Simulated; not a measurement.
# W3Al6, PBE: a self-consistent calculation at fixed positions

Program: an electronic-structure code (development build), plane waves with its own PAW datasets. The cell is a crystal's, with a point defect. It was generated, and needn't be a real material.

## Input

Lengths are in Å, energies in eV and positions fractional. Keys for the starting density, mixing and convergence are left out.

```yaml
crystal:
  lattice:
    - [4.664578, -0.052047, -0.029614]
    - [-2.377363, 4.03649, 0.045351]
    - [-0.041251, 0.049128, 6.666431]
  atoms:
    - { symbol: W, position: [0.466403, 0.490092, 0.167327] }
    - { symbol: W, position: [0.075974, 0.552538, 0.848244] }
    - { symbol: Al, position: [0.482883, 0.99216, 0.472686] }
    - { symbol: W, position: [0.775323, 0.151661, 0.162095] }
    - { symbol: Al, position: [0.643453, 0.832767, 0.78851] }
    - { symbol: Al, position: [0.903246, 0.718211, 0.482308] }
    - { symbol: Al, position: [0.1823, 0.863638, 0.157019] }
    - { symbol: Al, position: [0.33156, 0.208081, 0.824717] }
    - { symbol: Al, position: [0.211967, 0.410948, 0.521566] }
kpoints:
  mp_grid: { grid: [5, 5, 3], shift: [0.0, 0.0, 0.5] }
magnetization:
  spin_polarized: false
scf:
  occupations: { method: fermi_dirac }
  lower_state_search: "off"
hamiltonian:
  pseudopotentials: { kind: paw }
  xc: pbe
basis:
  ecutwfc: 420
```

## Result

- Free energy: -34374.2201 eV per cell, -3819.3578 eV per atom (its zero depends on the PAW datasets)
- Energy extrapolated to zero smearing: -34374.1452 eV per cell
- Valence electrons: 60
- k-points at the start of the run: 38
- Spin: not polarised

Electrons near each atom are the smooth valence density's integral over a sphere (radii in Å: W 1.40, Al 1.40). The spheres may overlap, only waves up to 11 Å⁻¹ are summed, and the values aren't ionic charges.

| Atom | Electrons |
|---|---|
| W 1 | 12.83 |
| W 2 | 12.96 |
| Al 3 | 2.87 |
| W 4 | 12.88 |
| Al 5 | 2.83 |
| Al 6 | 2.62 |
| Al 7 | 3.12 |
| Al 8 | 2.79 |
| Al 9 | 2.83 |

Long-wave Fourier components of the smooth valence density, as its integral over the cell times exp(-iG·r), in electrons:

| h k l | d, Å | Re | Im |
|---|---|---|---|
| 0 0 1 | 6.665 | 15.7 | -9.03 |
| 1 -1 0 | 4.071 | -6.55 | 8.83 |
| 0 1 0 | 4.009 | -11.5 | -3.82 |
| 1 0 0 | 3.993 | -0.17 | 1.03 |
| 1 -1 -1 | 3.503 | -7.49 | 11.7 |
| 0 1 1 | 3.458 | -13.7 | -6.22 |
| 1 -1 1 | 3.446 | 0.46 | -3.67 |
| 1 0 -1 | 3.430 | -7.57 | -10.1 |
| 1 0 1 | 3.421 | 9.09 | 12.2 |
| 0 1 -1 | 3.413 | 2.16 | 0.98 |
| 0 0 2 | 3.333 | -9.92 | -6.15 |
| 1 -1 -2 | 2.602 | -2.99 | 4.08 |
| 0 1 2 | 2.582 | -3.33 | -1.46 |
| 1 0 -2 | 2.563 | -5.63 | -10.1 |

This state isn't known to be the ground state.
